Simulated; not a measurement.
# Sb4Ag2Ce2, PBE: a self-consistent calculation at fixed positions

Program: an electronic-structure code (development build), plane waves with its own PAW datasets. The cell is strained, with displaced atoms. It was generated, and needn't be a real material.

## Input

Lengths are in Å, energies in eV and positions fractional. Keys for the starting density, mixing and convergence are left out.

```yaml
crystal:
  lattice:
    - [4.442641, -0.076301, -0.005625]
    - [-0.076301, 4.461902, -0.008746]
    - [-0.01382, -0.021489, 10.930734]
  atoms:
    - { symbol: Sb, position: [0.765989, 0.242093, 0.996412] }
    - { symbol: Sb, position: [0.255941, 0.787842, 0.007651] }
    - { symbol: Ag, position: [0.703633, 0.225317, 0.520685] }
    - { symbol: Ag, position: [0.250342, 0.780819, 0.513984] }
    - { symbol: Sb, position: [0.19943, 0.234013, 0.674822] }
    - { symbol: Sb, position: [0.736417, 0.740474, 0.311394] }
    - { symbol: Ce, position: [0.240936, 0.21756, 0.228469] }
    - { symbol: Ce, position: [0.733127, 0.750505, 0.757666] }
kpoints:
  mp_grid: { grid: [4, 4, 2], shift: [0.5, 0.5, 0.5] }
magnetization:
  spin_polarized: false
scf:
  occupations: { method: fermi_dirac }
  lower_state_search: "off"
hamiltonian:
  pseudopotentials: { kind: paw }
  xc: pbe
basis:
  ecutwfc: 420
```

## Result

- Free energy: -54274.9903 eV per cell, -6784.3738 eV per atom (its zero depends on the PAW datasets)
- Energy extrapolated to zero smearing: -54274.7573 eV per cell
- Valence electrons: 122
- k-points at the start of the run: 16
- Spin: not polarised

Electrons near each atom are the smooth valence density's integral over a sphere (radii in Å: Sb 1.40, Ag 1.40, Ce 1.40). The spheres may overlap, only waves up to 11 Å⁻¹ are summed, and the values aren't ionic charges.

| Atom | Electrons |
|---|---|
| Sb 1 | 13.09 |
| Sb 2 | 13.10 |
| Ag 3 | 18.05 |
| Ag 4 | 18.05 |
| Sb 5 | 13.24 |
| Sb 6 | 13.11 |
| Ce 7 | 9.30 |
| Ce 8 | 9.28 |

Long-wave Fourier components of the smooth valence density, as its integral over the cell times exp(-iG·r), in electrons:

| h k l | d, Å | Re | Im |
|---|---|---|---|
| 0 0 1 | 10.931 | -17.8 | 3.18 |
| 0 0 2 | 5.465 | 24.0 | -10.7 |
| 0 1 0 | 4.460 | 10.7 | -0.21 |
| 1 0 0 | 4.441 | -1.53 | -0.20 |
| 0 1 -1 | 4.135 | -10.0 | -0.71 |
| 0 1 1 | 4.124 | 5.73 | 0.64 |
| 1 0 -1 | 4.118 | -0.76 | -1.67 |
| 1 0 1 | 4.110 | 8.43 | 2.98 |
| 0 0 3 | 3.643 | 9.61 | 10.5 |
| 0 1 -2 | 3.462 | 22.9 | 1.02 |
| 1 0 -2 | 3.451 | 12.8 | -0.39 |
| 0 1 2 | 3.449 | -10.5 | -4.51 |
| 1 0 2 | 3.442 | -21.1 | -4.68 |
| 1 -1 0 | 3.202 | -16.0 | -2.72 |

This state isn't known to be the ground state.
